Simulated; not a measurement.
# TeAg2Na3S6, PBE: a self-consistent calculation at fixed positions

Program: an electronic-structure code (development build), plane waves with its own PAW datasets. The cell is a known structure type with other elements put in, at an estimated volume. It was generated, and needn't be a real material.

## Input

Lengths are in Å, energies in eV and positions fractional. Keys for the starting density, mixing and convergence are left out.

```yaml
crystal:
  lattice:
    - [2.840672, 4.920187, 0.0]
    - [-2.840672, 4.920187, 0.0]
    - [0.0, 0.0, 8.237419]
  atoms:
    - { symbol: Te, position: [0.0, 0.0, 0.0] }
    - { symbol: Ag, position: [0.3333, 0.3334, 0.0] }
    - { symbol: Ag, position: [0.6667, 0.6666, 0.0] }
    - { symbol: Na, position: [0.3409, 0.6591, 0.5] }
    - { symbol: Na, position: [0.6591, 0.0, 0.5] }
    - { symbol: Na, position: [0.0, 0.3409, 0.5] }
    - { symbol: S, position: [0.6667, 0.6666, 0.3153] }
    - { symbol: S, position: [0.6666, 0.6667, 0.6847] }
    - { symbol: S, position: [0.3333, 0.3334, 0.3153] }
    - { symbol: S, position: [0.3333, 0.3333, 0.6847] }
    - { symbol: S, position: [0.0, 0.0, 0.3254] }
    - { symbol: S, position: [0.0, 0.0, 0.6746] }
kpoints:
  mp_grid: { grid: [4, 4, 3], shift: [0.0, 0.0, 0.5] }
magnetization:
  spin_polarized: false
scf:
  occupations: { method: fermi_dirac }
  lower_state_search: "off"
hamiltonian:
  pseudopotentials: { kind: paw }
  xc: pbe
basis:
  ecutwfc: 420
```

## Result

- Free energy: -32027.7079 eV per cell, -2668.9757 eV per atom (its zero depends on the PAW datasets)
- Energy extrapolated to zero smearing: -32027.5021 eV per cell
- Valence electrons: 117
- k-points at the start of the run: 17
- Spin: not polarised

Electrons near each atom are the smooth valence density's integral over a sphere (radii in Å: Te 1.40, Ag 1.40, Na 1.40, S 1.32). The spheres may overlap, only waves up to 11 Å⁻¹ are summed, and the values aren't ionic charges.

| Atom | Electrons |
|---|---|
| Te 1 | 13.88 |
| Ag 2 | 17.87 |
| Ag 3 | 17.87 |
| Na 4 | 9.06 |
| Na 5 | 9.06 |
| Na 6 | 9.06 |
| S 7 | 5.15 |
| S 8 | 5.15 |
| S 9 | 5.15 |
| S 10 | 5.15 |
| S 11 | 5.17 |
| S 12 | 5.17 |

Long-wave Fourier components of the smooth valence density, as its integral over the cell times exp(-iG·r), in electrons:

| h k l | d, Å | Re | Im |
|---|---|---|---|
| 0 0 1 | 8.237 | 11.3 | 0.00 |
| 0 1 0 | 4.920 | -4.10 | 0.00 |
| 1 0 0 | 4.920 | -4.08 | 0.00 |
| 1 1 0 | 4.920 | -4.08 | 0.00 |
| 0 1 1 | 4.224 | -3.26 | 0.00 |
| 0 1 -1 | 4.224 | -3.26 | 0.00 |
| 1 0 1 | 4.224 | -3.24 | 0.00 |
| 1 0 -1 | 4.224 | -3.25 | 0.00 |
| 1 1 1 | 4.224 | -3.24 | 0.00 |
| 1 1 -1 | 4.224 | -3.25 | 0.00 |
| 0 0 2 | 4.119 | 48.9 | 0.00 |
| 0 1 2 | 3.158 | -3.32 | 0.00 |
| 0 1 -2 | 3.158 | -3.32 | 0.00 |
| 1 0 2 | 3.158 | -3.31 | 0.00 |

This state isn't known to be the ground state.
